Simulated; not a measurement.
# In2O2Cl2Rh3BTb, r2SCAN: a self-consistent calculation at fixed positions

Program: an electronic-structure code (development build), plane waves with its own PAW datasets. The cell is a stack of two films. It was generated, and needn't be a real material.

## Input

Lengths are in Å, energies in eV and positions fractional. Keys for the starting density, mixing and convergence are left out.

```yaml
crystal:
  lattice:
    - [4.167313, 0.047096, 0.00125]
    - [0.047033, 3.866858, 0.023091]
    - [0.003874, 0.071689, 12.318246]
  atoms:
    - { symbol: In, position: [0.602161, 0.669562, 0.36288] }
    - { symbol: In, position: [0.09605, 0.185467, 0.272171] }
    - { symbol: O, position: [0.564118, 0.237203, 0.260251] }
    - { symbol: O, position: [0.095598, 0.755623, 0.343408] }
    - { symbol: Cl, position: [0.622446, 0.210936, 0.494186] }
    - { symbol: Cl, position: [0.117703, 0.723918, 0.131355] }
    - { symbol: Rh, position: [0.049074, 0.90115, 0.888794] }
    - { symbol: Rh, position: [0.583266, 0.380843, 0.890868] }
    - { symbol: Rh, position: [0.642817, 0.874245, 0.71391] }
    - { symbol: B, position: [0.580109, 0.903139, 0.877907] }
    - { symbol: Tb, position: [0.101605, 0.354998, 0.709222] }
kpoints:
  mp_grid: { grid: [4, 5, 2], shift: [0.0, 0.5, 0.5] }
magnetization:
  spin_polarized: false
scf:
  occupations: { method: fermi_dirac, width: 0.0103 }
  lower_state_search: standard
hamiltonian:
  pseudopotentials: { kind: paw }
  xc: r2scan
basis:
  ecutwfc: 500
```

## Result

- Free energy: -43882.3653 eV per cell, -3989.3059 eV per atom (its zero depends on the PAW datasets)
- Energy extrapolated to zero smearing: -43882.3644 eV per cell
- Valence electrons: 125
- k-points at the start of the run: 20
- Spin: not polarised

Electrons near each atom are the smooth valence density's integral over a sphere (radii in Å: In 1.40, O 0.95, Cl 1.28, Rh 1.40, B 1.15, Tb 1.40). The spheres may overlap, only waves up to 11 Å⁻¹ are summed, and the values aren't ionic charges.

| Atom | Electrons |
|---|---|
| In 1 | 11.65 |
| In 2 | 11.97 |
| O 3 | 5.75 |
| O 4 | 5.85 |
| Cl 5 | 6.29 |
| Cl 6 | 6.26 |
| Rh 7 | 16.46 |
| Rh 8 | 16.62 |
| Rh 9 | 16.47 |
| B 10 | 3.67 |
| Tb 11 | 16.92 |

Long-wave Fourier components of the smooth valence density, as its integral over the cell times exp(-iG·r), in electrons:

| h k l | d, Å | Re | Im |
|---|---|---|---|
| 0 0 1 | 12.318 | 3.64 | 19.1 |
| 0 0 2 | 6.159 | -37.0 | 31.8 |
| 1 0 0 | 4.166 | 2.38 | 5.03 |
| 0 0 3 | 4.106 | 13.0 | 7.85 |
| 1 0 1 | 3.947 | -1.78 | -4.77 |
| 1 0 -1 | 3.946 | 13.6 | -3.79 |
| 0 1 0 | 3.866 | 3.35 | -2.12 |
| 0 1 1 | 3.701 | 4.13 | 3.48 |
| 0 1 -1 | 3.676 | 0.72 | -0.86 |
| 1 0 2 | 3.452 | -15.3 | -2.08 |
| 1 0 -2 | 3.450 | -1.30 | 11.9 |
| 0 1 2 | 3.292 | -8.01 | 5.96 |
| 0 1 -2 | 3.257 | 2.80 | 5.20 |
| 0 0 4 | 3.079 | -8.47 | 17.2 |

This state isn't known to be the ground state.
